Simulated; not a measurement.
# Co4Ta2Ga2, PBE: a self-consistent calculation at fixed positions

Program: an electronic-structure code (development build), plane waves with its own PAW datasets. The cell is strained, with displaced atoms. It was generated, and needn't be a real material.

## Input

Lengths are in Å, energies in eV and positions fractional. Keys for the starting density, mixing and convergence are left out.

```yaml
crystal:
  lattice:
    - [-2.980635, 5.779067, 2.948343]
    - [2.907509, -0.02662, 2.928456]
    - [2.902363, 2.861135, -0.021475]
  atoms:
    - { symbol: Co, position: [0.123607, 0.363354, 0.234002] }
    - { symbol: Co, position: [0.615529, 0.873925, 0.241096] }
    - { symbol: Co, position: [0.375583, 0.13354, 0.751926] }
    - { symbol: Co, position: [0.86337, 0.593598, 0.761203] }
    - { symbol: Ta, position: [0.258477, 0.74622, 0.490939] }
    - { symbol: Ta, position: [0.731098, 0.263809, 0.51428] }
    - { symbol: Ga, position: [0.006884, 0.036426, 0.962322] }
    - { symbol: Ga, position: [0.489088, 0.498096, 0.013157] }
kpoints:
  mp_grid: { grid: [3, 5, 5], shift: [0.5, 0.5, 0.5] }
magnetization:
  spin_polarized: false
scf:
  occupations: { method: fermi_dirac, width: 0.0266 }
  lower_state_search: "off"
hamiltonian:
  pseudopotentials: { kind: paw }
  xc: pbe
basis:
  ecutwfc: 420
```

## Result

- Free energy: -47936.8438 eV per cell, -5992.1055 eV per atom (its zero depends on the PAW datasets)
- Energy extrapolated to zero smearing: -47936.8333 eV per cell
- Valence electrons: 120
- k-points at the start of the run: 38
- Spin: not polarised

Electrons near each atom are the smooth valence density's integral over a sphere (radii in Å: Co 1.39, Ta 1.40, Ga 1.40). The spheres may overlap, only waves up to 11 Å⁻¹ are summed, and the values aren't ionic charges.

| Atom | Electrons |
|---|---|
| Co 1 | 17.20 |
| Co 2 | 17.35 |
| Co 3 | 17.43 |
| Co 4 | 17.16 |
| Ta 5 | 11.59 |
| Ta 6 | 11.56 |
| Ga 7 | 12.56 |
| Ga 8 | 12.76 |

Long-wave Fourier components of the smooth valence density, as the integral over the cell of the density times exp(-iG·r), in electrons:

| h k l | d, Å | Re | Im |
|---|---|---|---|
| 1 0 0 | 6.782 | -3.35 | -1.16 |
| 0 1 0 | 3.540 | -2.72 | -5.56 |
| 0 1 1 | 3.498 | 3.01 | -2.31 |
| 1 0 1 | 3.480 | -0.23 | 1.91 |
| 2 0 0 | 3.391 | 4.50 | -0.53 |
| 1 -1 0 | 3.376 | 3.58 | 1.45 |
| 0 0 1 | 3.367 | 7.40 | 1.77 |
| 1 1 1 | 3.335 | 2.17 | -0.15 |
| 1 1 0 | 2.944 | -19.1 | -6.22 |
| 1 -1 -1 | 2.923 | -19.5 | 3.83 |
| 2 0 1 | 2.882 | -19.2 | -1.90 |
| 1 0 -1 | 2.699 | 3.42 | -3.19 |
| 2 -1 0 | 2.681 | 3.18 | -1.81 |
| 2 1 1 | 2.658 | 2.99 | 2.02 |

This state isn't known to be the ground state. Spin polarisation was switched off, and a magnetic state may lie much lower.
